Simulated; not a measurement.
# Ni2O4H2, PBE: a self-consistent calculation at fixed positions

Program: an electronic-structure code (development build), plane waves with its own PAW datasets. The cell is a known structure type with other elements put in, then strained and with its atoms displaced. It was generated, and needn't be a real material.

## Input

Lengths are in Å, energies in eV and positions fractional. Keys for the starting density, mixing and convergence are left out.

```yaml
crystal:
  lattice:
    - [-3.806847, 0.003823, 0.00427]
    - [-0.003376, -0.01337, 3.00499]
    - [-0.007812, 6.052892, 1.475405]
  atoms:
    - { symbol: Ni, position: [0.71641, 0.158057, 0.635299], spin: 2, spin_axis: [0.3219, 0.15036, 0.93476] }
    - { symbol: Ni, position: [0.270131, 0.805871, 0.383362], spin: 2, spin_axis: [0.03435, 0.41585, 0.90878] }
    - { symbol: O, position: [0.692952, 0.746796, 0.370306] }
    - { symbol: O, position: [0.221124, 0.199048, 0.613756] }
    - { symbol: O, position: [0.801887, 0.5687, 0.814501] }
    - { symbol: O, position: [0.222339, 0.350267, 0.164653] }
    - { symbol: H, position: [0.027727, 0.975627, 0.986747] }
    - { symbol: H, position: [0.486723, 0.009273, 0.980349] }
kpoints:
  mp_grid: { grid: [5, 6, 3], shift: [0.0, 0.0, 0.0] }
magnetization:
  noncollinear: true
  spin_orbit: false
scf:
  occupations: { method: gaussian, width: 0.2754 }
hamiltonian:
  pseudopotentials: { kind: paw }
  xc: pbe
basis:
  ecutwfc: 420
```

## Result

- Free energy: -13969.0397 eV per cell, -1746.1300 eV per atom (its zero depends on the PAW datasets)
- Energy extrapolated to zero smearing: -13968.9464 eV per cell
- Valence electrons: 62
- k-points at the start of the run: 46
- Spin: spinor wavefunctions, with every site's spin moment under 0.01 μB

Electrons near each atom are the smooth valence density's integral over a sphere (radii in Å: Ni 1.38, O 0.95, H 0.66). The spheres may overlap, only waves up to 11 Å⁻¹ are summed, and the values aren't ionic charges.

| Atom | Electrons |
|---|---|
| Ni 1 | 18.38 |
| Ni 2 | 18.76 |
| O 3 | 5.69 |
| O 4 | 5.61 |
| O 5 | 5.50 |
| O 6 | 5.41 |
| H 7 | 0.37 |
| H 8 | 0.37 |

Long-wave Fourier components of the smooth valence density, as its integral over the cell times exp(-iG·r), in electrons:

| h k l | d, Å | Re | Im |
|---|---|---|---|
| 0 0 1 | 6.059 | -24.4 | 1.45 |
| 1 0 0 | 3.807 | -3.40 | -0.77 |
| 1 0 1 | 3.226 | -16.4 | 2.35 |
| 1 0 -1 | 3.220 | 25.7 | -0.34 |
| 0 0 2 | 3.030 | -4.15 | -0.40 |
| 0 1 0 | 2.923 | 7.48 | -0.13 |
| 0 1 1 | 2.910 | 6.69 | -0.80 |
| 0 1 -1 | 2.421 | -26.0 | -4.34 |
| 0 1 2 | 2.401 | -28.0 | -1.86 |
| 1 0 2 | 2.373 | 9.83 | -4.95 |
| 1 0 -2 | 2.368 | -11.4 | -3.47 |
| 1 1 0 | 2.320 | 6.58 | -1.20 |
| 1 -1 0 | 2.316 | -12.6 | 1.11 |
| 1 1 1 | 2.315 | -17.0 | 0.54 |

This state isn't known to be the ground state.
